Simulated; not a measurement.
# Li4GaInCd, a composed functional: a self-consistent calculation at fixed positions

Program: an electronic-structure code (development build), plane waves with its own PAW datasets. The cell is a known structure type with other elements put in, at an estimated volume. It was generated, and needn't be a real material.

## Input

Lengths are in Å, energies in eV and positions fractional. Keys for the starting density, mixing and convergence are left out.

```yaml
crystal:
  lattice:
    - [3.581494, 0.0, 0.0]
    - [-1.790747, 3.101665, 0.0]
    - [0.0, 0.0, 11.640999]
  atoms:
    - { symbol: Li, position: [0.0, 0.0, 0.342] }
    - { symbol: Li, position: [0.3333, 0.6667, 0.102] }
    - { symbol: Ga, position: [0.3333, 0.6667, 0.286] }
    - { symbol: In, position: [0.3333, 0.6667, 0.804] }
    - { symbol: Cd, position: [0.0, 0.0, 0.537] }
    - { symbol: Li, position: [0.6667, 0.3333, 0.923] }
    - { symbol: Li, position: [0.3333, 0.6667, 0.611] }
kpoints:
  mp_grid: { grid: [4, 4, 1], shift: [0, 0, 0] }
magnetization:
  spin_polarized: false
scf:
  occupations: { method: fermi_dirac }
hamiltonian:
  pseudopotentials: { kind: paw }
  xc:
    exchange: pbe
    correlation: pbe
    exx: { coeff: 0.293, omega: 0.152 }
basis:
  ecutwfc: 420
```

## Result

The hybrid ran on the mesh above. Its free energy and density were then corrected to a 6×6×2 mesh, by adding the change that a PBE run showed between the two meshes.

- Free energy: -18458.8919 eV per cell, -2636.9846 eV per atom (its zero depends on the PAW datasets)
- Valence electrons: 58
- k-points at the start of the run: 7
- Spin: not polarised

Electrons near each atom are the smooth valence density's integral over a sphere (radii in Å: Li 1.40, Ga 1.40, In 1.40, Cd 1.40). The spheres may overlap, only waves up to 11 Å⁻¹ are summed, and the values aren't ionic charges.

| Atom | Electrons |
|---|---|
| Li 1 | 3.54 |
| Li 2 | 2.69 |
| Ga 3 | 11.96 |
| In 4 | 11.52 |
| Cd 5 | 18.87 |
| Li 6 | 2.89 |
| Li 7 | 3.67 |

Long-wave Fourier components of the smooth valence density, as its integral over the cell times exp(-iG·r), in electrons:

| h k l | d, Å | Re | Im |
|---|---|---|---|
| 0 0 1 | 11.641 | -16.5 | 2.99 |
| 0 0 2 | 5.821 | -1.60 | 3.54 |
| 0 0 3 | 3.880 | -10.6 | 14.9 |
| 0 1 0 | 3.102 | 4.37 | 16.3 |
| 1 0 0 | 3.102 | 4.37 | -16.3 |
| 1 -1 0 | 3.102 | 4.35 | 16.3 |
| 0 1 1 | 2.997 | -13.0 | 1.05 |
| 0 1 -1 | 2.997 | -17.2 | -2.87 |
| 1 0 1 | 2.997 | -17.2 | 2.87 |
| 1 0 -1 | 2.997 | -13.0 | -1.05 |
| 1 -1 1 | 2.997 | -13.0 | 1.05 |
| 1 -1 -1 | 2.997 | -17.2 | -2.87 |
| 0 0 4 | 2.910 | 9.87 | -25.6 |
| 0 1 2 | 2.737 | 13.4 | -18.6 |

This state isn't known to be the ground state.
